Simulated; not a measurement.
# AgPdTe2, HSE06: a self-consistent calculation at fixed positions

Program: an electronic-structure code (development build), plane waves with its own PAW datasets. The cell is a known structure type with other elements put in, at an estimated volume. It was generated, and needn't be a real material.

## Input

Lengths are in Å, energies in eV and positions fractional. Keys for the starting density, mixing and convergence are left out.

```yaml
crystal:
  lattice:
    - [0.0, 3.783176, 0.0]
    - [3.783176, 0.0, 0.0]
    - [1.891588, 1.891588, -7.34438]
  atoms:
    - { symbol: Ag, position: [0.75, 0.25, 0.5] }
    - { symbol: Pd, position: [0.0, 0.0, 0.0] }
    - { symbol: Te, position: [0.369, 0.369, 0.262] }
    - { symbol: Te, position: [0.631, 0.631, 0.738] }
kpoints:
  mp_grid: { grid: [3, 3, 2], shift: [0, 0, 0] }
magnetization:
  spin_polarized: false
scf:
  occupations: { method: gaussian, width: 0.2127 }
hamiltonian:
  pseudopotentials: { kind: paw }
  xc: hse06
basis:
  ecutwfc: 420
```

## Result

The hybrid ran on the mesh above. Its free energy and density were then corrected to a 5×5×3 mesh, by adding the change that a PBE run showed between the two meshes.

- Free energy: -28536.1647 eV per cell, -7134.0412 eV per atom (its zero depends on the PAW datasets)
- Valence electrons: 69
- k-points at the start of the run: 8
- Spin: not polarised

Electrons near each atom are the smooth valence density's integral over a sphere (radii in Å: Ag 1.40, Pd 1.40, Te 1.40). The spheres may overlap, only waves up to 11 Å⁻¹ are summed, and the values aren't ionic charges.

| Atom | Electrons |
|---|---|
| Ag 1 | 18.37 |
| Pd 2 | 16.93 |
| Te 3 | 14.02 |
| Te 4 | 14.02 |

Long-wave Fourier components of the smooth valence density, as its integral over the cell times exp(-iG·r), in electrons:

| h k l | d, Å | Re | Im |
|---|---|---|---|
| 0 0 1 | 7.344 | -3.08 | 0.00 |
| 0 0 2 | 3.672 | 6.17 | 0.00 |
| 0 1 0 | 3.664 | -1.43 | -14.2 |
| 0 1 1 | 3.664 | -1.43 | 14.2 |
| 1 0 0 | 3.664 | -1.43 | 14.2 |
| 1 0 1 | 3.664 | -1.43 | -14.2 |
| 0 1 2 | 2.994 | 26.2 | -12.6 |
| 0 1 -1 | 2.994 | 26.2 | 12.6 |
| 1 0 2 | 2.994 | 26.2 | 12.6 |
| 1 0 -1 | 2.994 | 26.2 | -12.6 |
| 1 1 1 | 2.675 | 15.9 | 0.00 |
| 1 -1 0 | 2.675 | 15.9 | 0.00 |
| 1 1 0 | 2.514 | 19.6 | 0.00 |
| 1 1 2 | 2.514 | 19.6 | 0.00 |

This state isn't known to be the ground state.
